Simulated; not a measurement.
# Pb4Se2H10, a composed functional: a self-consistent calculation at fixed positions

Program: an electronic-structure code (development build), plane waves with its own PAW datasets. The cell is a known structure type with other elements put in, at an estimated volume, with no exact symmetry. It was generated, and needn't be a real material.

## Input

Lengths are in Å, energies in eV and positions fractional. Keys for the starting density, mixing and convergence are left out.

```yaml
crystal:
  lattice:
    - [-0.0285278, 5.55347002, 0.01193584]
    - [6.85074408, -2.81120372, -0.08281773]
    - [3.14492523, -0.02883387, -6.32878173]
  atoms:
    - { symbol: Pb, position: [0.13564, 0.289217, 0.898254] }
    - { symbol: Pb, position: [0.879466, 0.688642, 0.095818] }
    - { symbol: Pb, position: [0.547252, 0.047321, 0.760632] }
    - { symbol: Pb, position: [0.484954, 0.94335, 0.278957] }
    - { symbol: Se, position: [0.834432, 0.651963, 0.659348] }
    - { symbol: Se, position: [0.158456, 0.346426, 0.35795] }
    - { symbol: H, position: [0.124137, 0.224277, 0.573213] }
    - { symbol: H, position: [0.896483, 0.797019, 0.403843] }
    - { symbol: H, position: [0.072458, 0.703017, 0.758543] }
    - { symbol: H, position: [0.380455, 0.310866, 0.257156] }
    - { symbol: H, position: [0.946119, 0.295955, 0.245272] }
    - { symbol: H, position: [0.668255, 0.696493, 0.774866] }
    - { symbol: H, position: [0.741093, 0.439842, 0.712067] }
    - { symbol: H, position: [0.279831, 0.579676, 0.284416] }
    - { symbol: H, position: [0.248499, 0.004484, 0.021988] }
    - { symbol: H, position: [0.765346, 0.010121, 0.993059] }
kpoints:
  mp_grid: { grid: [4, 3, 3], shift: [0.5, 0.0, 0.5] }
magnetization:
  spin_polarized: false
scf:
  occupations: { method: fermi_dirac }
  lower_state_search: "off"
hamiltonian:
  pseudopotentials: { kind: paw }
  xc: { exchange: { pbe: 0.13, slater: 0.87 }, correlation: lyp }
basis:
  ecutwfc: 420
```

## Result

- Free energy: -57027.3922 eV per cell, -3564.2120 eV per atom (its zero depends on the PAW datasets)
- Energy extrapolated to zero smearing: -57027.3038 eV per cell
- Valence electrons: 98
- k-points at the start of the run: 18
- Spin: not polarised

Electrons near each atom are the smooth valence density's integral over a sphere (radii in Å: Pb 1.40, Se 1.40, H 0.66). The spheres may overlap, only waves up to 11 Å⁻¹ are summed, and the values aren't ionic charges.

| Atom | Electrons |
|---|---|
| Pb 1 | 12.00 |
| Pb 2 | 11.98 |
| Pb 3 | 12.01 |
| Pb 4 | 11.97 |
| Se 5 | 15.79 |
| Se 6 | 15.81 |
| H 7 | 0.75 |
| H 8 | 0.58 |
| H 9 | 0.66 |
| H 10 | 0.60 |
| H 11 | 0.69 |
| H 12 | 0.69 |
| H 13 | 0.81 |
| H 14 | 0.70 |
| H 15 | 0.56 |
| H 16 | 0.59 |

Long-wave Fourier components of the smooth valence density, as its integral over the cell times exp(-iG·r), in electrons:

| h k l | d, Å | Re | Im |
|---|---|---|---|
| 0 0 1 | 6.293 | 1.35 | 1.19 |
| 0 1 0 | 6.088 | -1.86 | 0.07 |
| 0 1 1 | 5.926 | 3.84 | 0.47 |
| 1 -1 0 | 5.066 | 0.80 | 1.66 |
| 1 0 0 | 5.039 | 9.63 | 1.77 |
| 1 -1 -1 | 4.381 | -11.1 | -4.11 |
| 1 0 1 | 4.344 | -11.1 | 1.18 |
| 0 1 -1 | 3.628 | 5.85 | -0.01 |
| 1 0 -1 | 3.621 | 16.9 | 0.68 |
| 1 -1 1 | 3.620 | 13.8 | -1.16 |
| 0 1 2 | 3.525 | 21.3 | 2.45 |
| 1 -2 -1 | 3.495 | 0.54 | 3.93 |
| 1 1 1 | 3.458 | 0.93 | 0.30 |
| 0 2 1 | 3.417 | 18.2 | -4.49 |

This state isn't known to be the ground state.
